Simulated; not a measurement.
# O3YCa, r2SCAN: a self-consistent calculation at fixed positions

Program: an electronic-structure code (development build), plane waves with its own PAW datasets. The cell is a known structure type with other elements put in, at an estimated volume. It was generated, and needn't be a real material.

## Input

Lengths are in Å, energies in eV and positions fractional. Keys for the starting density, mixing and convergence are left out.

```yaml
crystal:
  lattice:
    - [4.266036, 0.0, 0.0]
    - [0.0, 4.266036, 0.0]
    - [0.0, 0.0, 4.266036]
  atoms:
    - { symbol: O, position: [0.5, 0.5, 0.0] }
    - { symbol: O, position: [0.0, 0.5, 0.5] }
    - { symbol: O, position: [0.5, 0.0, 0.5] }
    - { symbol: "Y", position: [0.5, 0.5, 0.5] }
    - { symbol: Ca, position: [0.0, 0.0, 0.0] }
kpoints:
  mp_grid: { grid: [4, 4, 4], shift: [0.0, 0.0, 0.0] }
magnetization:
  spin_polarized: false
scf:
  occupations: { method: cold, width: 0.0291 }
  lower_state_search: "off"
hamiltonian:
  pseudopotentials: { kind: paw }
  xc: r2scan
basis:
  ecutwfc: 500
```

## Result

- Free energy: -7392.3575 eV per cell, -1478.4715 eV per atom (its zero depends on the PAW datasets)
- Energy extrapolated to zero smearing: -7392.3571 eV per cell
- Valence electrons: 39
- k-points at the start of the run: 10
- Spin: not polarised

Electrons near each atom are the smooth valence density's integral over a sphere (radii in Å: O 0.95, Y 1.40, Ca 1.40). The spheres may overlap, only waves up to 11 Å⁻¹ are summed, and the values aren't ionic charges.

| Atom | Electrons |
|---|---|
| O 1 | 5.65 |
| O 2 | 5.65 |
| O 3 | 5.65 |
| Y 4 | 9.49 |
| Ca 5 | 8.15 |

Long-wave Fourier components of the smooth valence density, as its integral over the cell times exp(-iG·r), in electrons:

| h k l | d, Å | Re | Im |
|---|---|---|---|
| 0 0 1 | 4.266 | -5.66 | 0.00 |
| 0 1 0 | 4.266 | -5.66 | 0.00 |
| 1 0 0 | 4.266 | -5.66 | 0.00 |
| 0 1 1 | 3.017 | 6.31 | 0.00 |
| 0 1 -1 | 3.017 | 6.31 | 0.00 |
| 1 0 1 | 3.017 | 6.31 | 0.00 |
| 1 0 -1 | 3.017 | 6.31 | 0.00 |
| 1 1 0 | 3.017 | 6.31 | 0.00 |
| 1 -1 0 | 3.017 | 6.31 | 0.00 |
| 1 1 1 | 2.463 | 12.1 | 0.00 |
| 1 1 -1 | 2.463 | 12.1 | 0.00 |
| 1 -1 1 | 2.463 | 12.1 | 0.00 |
| 1 -1 -1 | 2.463 | 12.1 | 0.00 |
| 0 0 2 | 2.133 | 17.1 | 0.00 |

This state isn't known to be the ground state.
